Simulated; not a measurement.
# AuF6Rb2, r2SCAN: a self-consistent calculation at fixed positions

Program: an electronic-structure code (development build), plane waves with its own PAW datasets. The cell is a known structure type with other elements put in, then strained and with its atoms displaced. It was generated, and needn't be a real material.

## Input

Lengths are in Å, energies in eV and positions fractional. Keys for the starting density, mixing and convergence are left out.

```yaml
crystal:
  lattice:
    - [0.007422, 4.236417, 4.22679]
    - [4.302196, -0.014103, 4.248316]
    - [4.244146, 4.199892, 0.043947]
  atoms:
    - { symbol: Au, position: [0.998849, 0.99358, 0.017181] }
    - { symbol: F, position: [0.796803, 0.206787, 0.212498] }
    - { symbol: F, position: [0.205103, 0.794531, 0.212076] }
    - { symbol: F, position: [0.217962, 0.78371, 0.783514] }
    - { symbol: F, position: [0.794665, 0.211468, 0.789629] }
    - { symbol: F, position: [0.213022, 0.214784, 0.783255] }
    - { symbol: F, position: [0.789826, 0.790289, 0.214285] }
    - { symbol: Rb, position: [0.245094, 0.250844, 0.253287] }
    - { symbol: Rb, position: [0.761123, 0.747879, 0.746265] }
kpoints:
  mp_grid: { grid: [4, 4, 4], shift: [0.5, 0.5, 0.0] }
magnetization:
  spin_polarized: false
scf:
  occupations: { method: fermi_dirac, width: 0.0531 }
  lower_state_search: "off"
hamiltonian:
  pseudopotentials: { kind: paw }
  xc: r2scan
basis:
  ecutwfc: 500
```

## Result

- Free energy: -24574.0582 eV per cell, -2730.4509 eV per atom (its zero depends on the PAW datasets)
- Energy extrapolated to zero smearing: -24574.0313 eV per cell
- Valence electrons: 79
- k-points at the start of the run: 32
- Spin: not polarised

Electrons near each atom are the smooth valence density's integral over a sphere (radii in Å: Au 1.40, F 0.96, Rb 1.40). The spheres may overlap, only waves up to 11 Å⁻¹ are summed, and the values aren't ionic charges.

| Atom | Electrons |
|---|---|
| Au 1 | 20.64 |
| F 2 | 6.92 |
| F 3 | 6.96 |
| F 4 | 6.80 |
| F 5 | 6.82 |
| F 6 | 6.82 |
| F 7 | 6.92 |
| Rb 8 | 7.46 |
| Rb 9 | 7.46 |

Long-wave Fourier components of the smooth valence density, as its integral over the cell times exp(-iG·r), in electrons:

| h k l | d, Å | Re | Im |
|---|---|---|---|
| 0 1 0 | 4.928 | 24.5 | 0.56 |
| 1 1 1 | 4.906 | 24.4 | -1.01 |
| 1 0 0 | 4.895 | 25.6 | -0.10 |
| 0 0 1 | 4.839 | 23.4 | -1.48 |
| 0 1 1 | 4.269 | 16.4 | -1.90 |
| 1 0 1 | 4.225 | 16.9 | -1.61 |
| 1 1 0 | 4.215 | 16.6 | 0.69 |
| 1 2 1 | 3.023 | 11.3 | -0.71 |
| 1 -1 0 | 3.021 | 11.8 | 0.05 |
| 2 1 1 | 2.992 | 11.7 | -0.98 |
| 1 1 2 | 2.985 | 11.0 | -1.91 |
| 1 0 -1 | 2.976 | 10.8 | 1.92 |
| 0 1 -1 | 2.976 | 11.1 | 2.25 |
| 0 2 1 | 2.587 | 9.01 | -0.91 |

This state isn't known to be the ground state.
